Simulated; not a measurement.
# TaAl3, PBE: a self-consistent calculation at fixed positions

Program: an electronic-structure code (development build), plane waves with its own PAW datasets. The cell is strained, with displaced atoms. It was generated, and needn't be a real material.

## Input

Lengths are in Å, energies in eV and positions fractional. Keys for the starting density, mixing and convergence are left out.

```yaml
crystal:
  lattice:
    - [-0.000357, 3.969107, -0.079718]
    - [3.873535, -0.000357, 0.100389]
    - [1.824991, 2.072995, -4.36677]
  atoms:
    - { symbol: Ta, position: [0.492315, 0.471686, 0.010984] }
    - { symbol: Al, position: [0.009082, 0.005337, 0.003151] }
    - { symbol: Al, position: [0.798633, 0.260502, 0.493686] }
    - { symbol: Al, position: [0.204738, 0.742194, 0.491868] }
kpoints:
  mp_grid: { grid: [5, 5, 4], shift: [0.5, 0.0, 0.5] }
magnetization:
  spin_polarized: false
scf:
  occupations: { method: fermi_dirac, width: 0.0597 }
  lower_state_search: "off"
hamiltonian:
  pseudopotentials: { kind: paw }
  xc: pbe
basis:
  ecutwfc: 420
```

## Result

- Free energy: -11545.4214 eV per cell, -2886.3553 eV per atom (its zero depends on the PAW datasets)
- Energy extrapolated to zero smearing: -11545.4168 eV per cell
- Valence electrons: 22
- k-points at the start of the run: 50
- Spin: not polarised

Electrons near each atom are the smooth valence density's integral over a sphere (radii in Å: Ta 1.40, Al 1.40). The spheres may overlap, only waves up to 11 Å⁻¹ are summed, and the values aren't ionic charges.

| Atom | Electrons |
|---|---|
| Ta 1 | 11.23 |
| Al 2 | 2.27 |
| Al 3 | 2.30 |
| Al 4 | 2.29 |

Long-wave Fourier components of the smooth valence density, as its integral over the cell times exp(-iG·r), in electrons:

| h k l | d, Å | Re | Im |
|---|---|---|---|
| 0 0 1 | 4.370 | 7.76 | -0.81 |
| 1 0 1 | 3.668 | -7.79 | 0.06 |
| 0 1 0 | 3.608 | -7.05 | -1.49 |
| 1 0 0 | 3.558 | -6.37 | -0.46 |
| 0 1 1 | 3.473 | -6.66 | -0.90 |
| 1 1 1 | 2.772 | 5.57 | 0.88 |
| 1 -1 0 | 2.768 | 5.55 | -0.78 |
| 1 -1 1 | 2.410 | 4.96 | -0.94 |
| 1 0 2 | 2.395 | -4.48 | 0.42 |
| 0 1 -1 | 2.387 | -4.40 | -1.15 |
| 1 1 0 | 2.350 | 4.52 | 1.02 |
| 1 1 2 | 2.332 | 4.55 | 0.39 |
| 1 0 -1 | 2.304 | -4.29 | -0.51 |
| 1 -1 -1 | 2.273 | 4.21 | -0.25 |

This state isn't known to be the ground state.
